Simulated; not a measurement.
# Mg2In4Pt8, RPBE: a self-consistent calculation at fixed positions

Program: an electronic-structure code (development build), plane waves with its own PAW datasets. The cell is a known structure type with other elements put in, then strained and with its atoms displaced. It was generated, and needn't be a real material.

## Input

Lengths are in Å, energies in eV and positions fractional. Keys for the starting density, mixing and convergence are left out.

```yaml
crystal:
  lattice:
    - [0.019859, 5.133962, 5.183353]
    - [5.182378, 0.016888, 5.186324]
    - [5.204738, 5.159293, -0.005472]
  atoms:
    - { symbol: Mg, position: [0.024004, 0.977504, 0.97758] }
    - { symbol: Mg, position: [0.239639, 0.241153, 0.279339] }
    - { symbol: In, position: [0.628216, 0.615207, 0.621401] }
    - { symbol: In, position: [0.10638, 0.63451, 0.640653] }
    - { symbol: In, position: [0.60916, 0.622602, 0.128213] }
    - { symbol: In, position: [0.618876, 0.120694, 0.627496] }
    - { symbol: Pt, position: [0.396046, 0.37035, 0.382778] }
    - { symbol: Pt, position: [0.39955, 0.883301, 0.868956] }
    - { symbol: Pt, position: [0.385028, 0.383496, 0.851101] }
    - { symbol: Pt, position: [0.875185, 0.402621, 0.849233] }
    - { symbol: Pt, position: [0.850386, 0.396509, 0.358663] }
    - { symbol: Pt, position: [0.864162, 0.868497, 0.862223] }
    - { symbol: Pt, position: [0.388016, 0.826474, 0.382279] }
    - { symbol: Pt, position: [0.858227, 0.873037, 0.391476] }
kpoints:
  mp_grid: { grid: [3, 3, 3], shift: [0.5, 0.0, 0.5] }
magnetization:
  spin_polarized: false
scf:
  occupations: { method: fermi_dirac, width: 0.0125 }
  lower_state_search: "off"
hamiltonian:
  pseudopotentials: { kind: paw }
  xc: rpbe
basis:
  ecutwfc: 420
```

## Result

- Free energy: -126563.5280 eV per cell, -9040.2520 eV per atom (its zero depends on the PAW datasets)
- Energy extrapolated to zero smearing: -126563.5261 eV per cell
- Valence electrons: 216
- k-points at the start of the run: 14
- Spin: not polarised

Electrons near each atom are the smooth valence density's integral over a sphere (radii in Å: Mg 1.40, In 1.40, Pt 1.40). The spheres may overlap, only waves up to 11 Å⁻¹ are summed, and the values aren't ionic charges.

| Atom | Electrons |
|---|---|
| Mg 1 | 9.70 |
| Mg 2 | 9.56 |
| In 3 | 12.13 |
| In 4 | 12.20 |
| In 5 | 12.29 |
| In 6 | 12.25 |
| Pt 7 | 17.19 |
| Pt 8 | 17.25 |
| Pt 9 | 17.10 |
| Pt 10 | 17.14 |
| Pt 11 | 17.15 |
| Pt 12 | 17.24 |
| Pt 13 | 17.21 |
| Pt 14 | 17.07 |

Long-wave Fourier components of the smooth valence density, as its integral over the cell times exp(-iG·r), in electrons:

| h k l | d, Å | Re | Im |
|---|---|---|---|
| 0 0 1 | 5.990 | -13.9 | 14.3 |
| 1 1 1 | 5.981 | -15.0 | -15.3 |
| 0 1 0 | 5.955 | -13.5 | 14.8 |
| 1 0 0 | 5.951 | -14.6 | 13.9 |
| 1 1 0 | 5.188 | -1.77 | -0.52 |
| 0 1 1 | 5.184 | 1.84 | 4.18 |
| 1 0 1 | 5.138 | 2.71 | 0.81 |
| 1 0 -1 | 3.668 | 15.6 | -5.13 |
| 1 2 1 | 3.666 | 16.8 | -7.50 |
| 1 1 2 | 3.664 | 15.1 | 0.52 |
| 0 1 -1 | 3.654 | 16.6 | -0.91 |
| 2 1 1 | 3.648 | 17.0 | 4.36 |
| 1 -1 0 | 3.634 | 16.5 | -4.16 |
| 0 1 2 | 3.131 | 21.9 | 20.9 |

This state isn't known to be the ground state.
